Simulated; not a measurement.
# Co5Gd, a composed functional: a self-consistent calculation at fixed positions

Program: an electronic-structure code (development build), plane waves with its own PAW datasets. The cell is a known structure type with other elements put in, then strained and with its atoms displaced. It was generated, and needn't be a real material.

## Input

Lengths are in Å, energies in eV and positions fractional. Keys for the starting density, mixing and convergence are left out.

```yaml
crystal:
  lattice:
    - [2.487229, 4.198107, 0.029233]
    - [-2.495417, 4.202834, -0.017628]
    - [0.037718, 0.005393, 3.906268]
  atoms:
    - { symbol: Co, position: [0.554826, 0.441614, 0.433111] }
    - { symbol: Co, position: [0.491981, 0.019463, 0.508448] }
    - { symbol: Co, position: [0.004222, 0.494862, 0.502799] }
    - { symbol: Gd, position: [0.996945, 0.016158, 0.878244] }
    - { symbol: Co, position: [0.348722, 0.302789, 0.023388] }
    - { symbol: Co, position: [0.696683, 0.667863, 0.029215] }
kpoints:
  mp_grid: { grid: [4, 4, 5], shift: [0.0, 0.5, 0.5] }
magnetization:
  spin_polarized: false
scf:
  occupations: { method: fermi_dirac }
  lower_state_search: standard
hamiltonian:
  pseudopotentials: { kind: paw }
  xc: { exchange: r2scan, correlation: pbe }
basis:
  ecutwfc: 500
```

## Result

- Free energy: -34988.5853 eV per cell, -5831.4309 eV per atom (its zero depends on the PAW datasets)
- Energy extrapolated to zero smearing: -34988.3285 eV per cell
- Valence electrons: 103
- k-points at the start of the run: 40
- Spin: not polarised

Electrons near each atom are the smooth valence density's integral over a sphere (radii in Å: Co 1.39, Gd 1.40). The spheres may overlap, only waves up to 11 Å⁻¹ are summed, and the values aren't ionic charges.

| Atom | Electrons |
|---|---|
| Co 1 | 17.11 |
| Co 2 | 17.12 |
| Co 3 | 17.05 |
| Gd 4 | 15.94 |
| Co 5 | 17.11 |
| Co 6 | 16.97 |

Long-wave Fourier components of the smooth valence density, as its integral over the cell times exp(-iG·r), in electrons:

| h k l | d, Å | Re | Im |
|---|---|---|---|
| 0 1 0 | 4.289 | -12.2 | -9.96 |
| 1 0 0 | 4.281 | -13.5 | 5.97 |
| 1 1 0 | 4.200 | -19.1 | 1.09 |
| 0 0 1 | 3.906 | -4.05 | -0.57 |
| 1 0 1 | 2.911 | 9.14 | 12.1 |
| 0 1 -1 | 2.909 | 8.75 | -9.69 |
| 0 1 1 | 2.866 | 7.16 | 18.0 |
| 1 1 1 | 2.864 | 5.96 | 2.77 |
| 1 0 -1 | 2.860 | 4.51 | -14.3 |
| 1 1 -1 | 2.856 | 5.10 | -4.45 |
| 1 -1 0 | 2.491 | 16.7 | -12.9 |
| 1 2 0 | 2.443 | 19.8 | -2.27 |
| 2 1 0 | 2.439 | 19.3 | -1.24 |
| 0 2 0 | 2.144 | 21.3 | 1.00 |

This state isn't known to be the ground state.
